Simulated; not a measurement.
# NiSi3Sb4, a composed functional: a self-consistent calculation at fixed positions

Program: an electronic-structure code (development build), plane waves with its own PAW datasets. The cell is a known structure type with other elements put in, at an estimated volume. It was generated, and needn't be a real material.

## Input

Lengths are in Å, energies in eV and positions fractional. Keys for the starting density, mixing and convergence are left out.

```yaml
crystal:
  lattice:
    - [0.0, 5.642013, 0.0]
    - [5.642013, 0.0, 0.0]
    - [2.821007, 2.821007, -5.658634]
  atoms:
    - { symbol: Ni, position: [0.0, 0.0, 0.0] }
    - { symbol: Si, position: [0.5, 0.5, 0.0] }
    - { symbol: Sb, position: [0.6386, 0.1242, 0.2372] }
    - { symbol: Sb, position: [0.8758, 0.8758, 0.7628] }
    - { symbol: Sb, position: [0.1242, 0.6386, 0.2372] }
    - { symbol: Sb, position: [0.3614, 0.3614, 0.7628] }
    - { symbol: Si, position: [0.25, 0.75, 0.5] }
    - { symbol: Si, position: [0.75, 0.25, 0.5] }
kpoints:
  mp_grid: { grid: [4, 4, 3], shift: [0.5, 0.5, 0.0] }
magnetization:
  spin_polarized: false
scf:
  occupations: { method: fermi_dirac }
  lower_state_search: "off"
hamiltonian:
  pseudopotentials: { kind: paw }
  xc:
    exchange: { pbe: { weight: 1.0, kappa: 0.459, mu: 0.2677 } }
    correlation: pbesol
basis:
  ecutwfc: 420
```

## Result

- Free energy: -33847.0176 eV per cell, -4230.8772 eV per atom (its zero depends on the PAW datasets)
- Energy extrapolated to zero smearing: -33846.9990 eV per cell
- Valence electrons: 90
- k-points at the start of the run: 16
- Spin: not polarised

Electrons near each atom are the smooth valence density's integral over a sphere (radii in Å: Ni 1.38, Si 1.40, Sb 1.40). The spheres may overlap, only waves up to 11 Å⁻¹ are summed, and the values aren't ionic charges.

| Atom | Electrons |
|---|---|
| Ni 1 | 18.20 |
| Si 2 | 3.66 |
| Sb 3 | 13.47 |
| Sb 4 | 13.46 |
| Sb 5 | 13.47 |
| Sb 6 | 13.46 |
| Si 7 | 3.57 |
| Si 8 | 3.57 |

Long-wave Fourier components of the smooth valence density, as its integral over the cell times exp(-iG·r), in electrons:

| h k l | d, Å | Re | Im |
|---|---|---|---|
| 0 0 1 | 5.659 | 17.9 | 0.00 |
| 0 1 0 | 5.049 | 15.4 | 0.00 |
| 1 0 0 | 5.049 | 15.4 | 0.00 |
| 0 1 1 | 5.049 | 15.4 | 0.00 |
| 1 0 1 | 5.049 | 15.4 | 0.00 |
| 1 1 1 | 3.990 | 13.6 | 0.00 |
| 1 -1 0 | 3.990 | 13.6 | 0.00 |
| 1 1 0 | 3.261 | 18.4 | 37.8 |
| 1 -1 1 | 3.261 | 18.4 | 37.8 |
| 1 -1 -1 | 3.261 | 18.4 | -37.8 |
| 1 1 2 | 3.261 | 18.4 | -37.8 |
| 0 1 -1 | 3.136 | 11.7 | 0.00 |
| 1 0 -1 | 3.136 | 11.7 | 0.00 |
| 0 1 2 | 3.136 | 11.7 | 0.00 |

This state isn't known to be the ground state.
